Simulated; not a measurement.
# HoTl, r2SCAN: a self-consistent calculation at fixed positions

Program: an electronic-structure code (development build), plane waves with its own PAW datasets. The cell matches entry 1523870 of the Crystallography Open Database, at 0.964 times its volume per atom.

## Input

Lengths are in Å, energies in eV and positions fractional. Keys for the starting density, mixing and convergence are left out.

```yaml
crystal:
  lattice:
    - [3.690195, 0.0, 0.0]
    - [0.0, 3.690195, 0.0]
    - [0.0, 0.0, 3.690195]
  atoms:
    - { symbol: Ho, position: [0.0, 0.0, 0.0] }
    - { symbol: Tl, position: [0.5, 0.5, 0.5] }
kpoints:
  mp_grid: { grid: [5, 5, 5], shift: [0.5, 0.5, 0.5] }
magnetization:
  spin_polarized: false
scf:
  occupations: { method: fermi_dirac }
  lower_state_search: standard
hamiltonian:
  pseudopotentials: { kind: paw }
  xc: r2scan
basis:
  ecutwfc: 500
```

## Result

- Free energy: -22787.5666 eV per cell, -11393.7833 eV per atom (its zero depends on the PAW datasets)
- Energy extrapolated to zero smearing: -22787.3641 eV per cell
- Valence electrons: 34
- k-points at the start of the run: 63 (the crystal's symmetry wasn't imposed)
- Spin: not polarised

Electrons near each atom are the smooth valence density's integral over a sphere (radii in Å: Ho 1.40, Tl 1.40). The spheres may overlap, only waves up to 11 Å⁻¹ are summed, and the values aren't ionic charges.

| Atom | Electrons |
|---|---|
| Ho 1 | 18.96 |
| Tl 2 | 11.49 |

Long-wave Fourier components of the smooth valence density, as its integral over the cell times exp(-iG·r), in electrons:

| h k l | d, Å | Re | Im |
|---|---|---|---|
| 0 0 1 | 3.690 | 6.87 | 0.00 |
| 0 1 0 | 3.690 | 6.87 | 0.00 |
| 1 0 0 | 3.690 | 6.87 | 0.00 |
| 0 1 1 | 2.609 | 18.1 | 0.00 |
| 0 1 -1 | 2.609 | 18.1 | 0.00 |
| 1 0 1 | 2.609 | 18.1 | 0.00 |
| 1 0 -1 | 2.609 | 18.1 | 0.00 |
| 1 1 0 | 2.609 | 18.1 | 0.00 |
| 1 -1 0 | 2.609 | 18.1 | 0.00 |
| 1 1 1 | 2.131 | 6.06 | 0.00 |
| 1 1 -1 | 2.131 | 6.06 | 0.00 |
| 1 -1 1 | 2.131 | 6.06 | 0.00 |
| 1 -1 -1 | 2.131 | 6.06 | 0.00 |
| 0 0 2 | 1.845 | 11.7 | 0.00 |

This state isn't known to be the ground state.
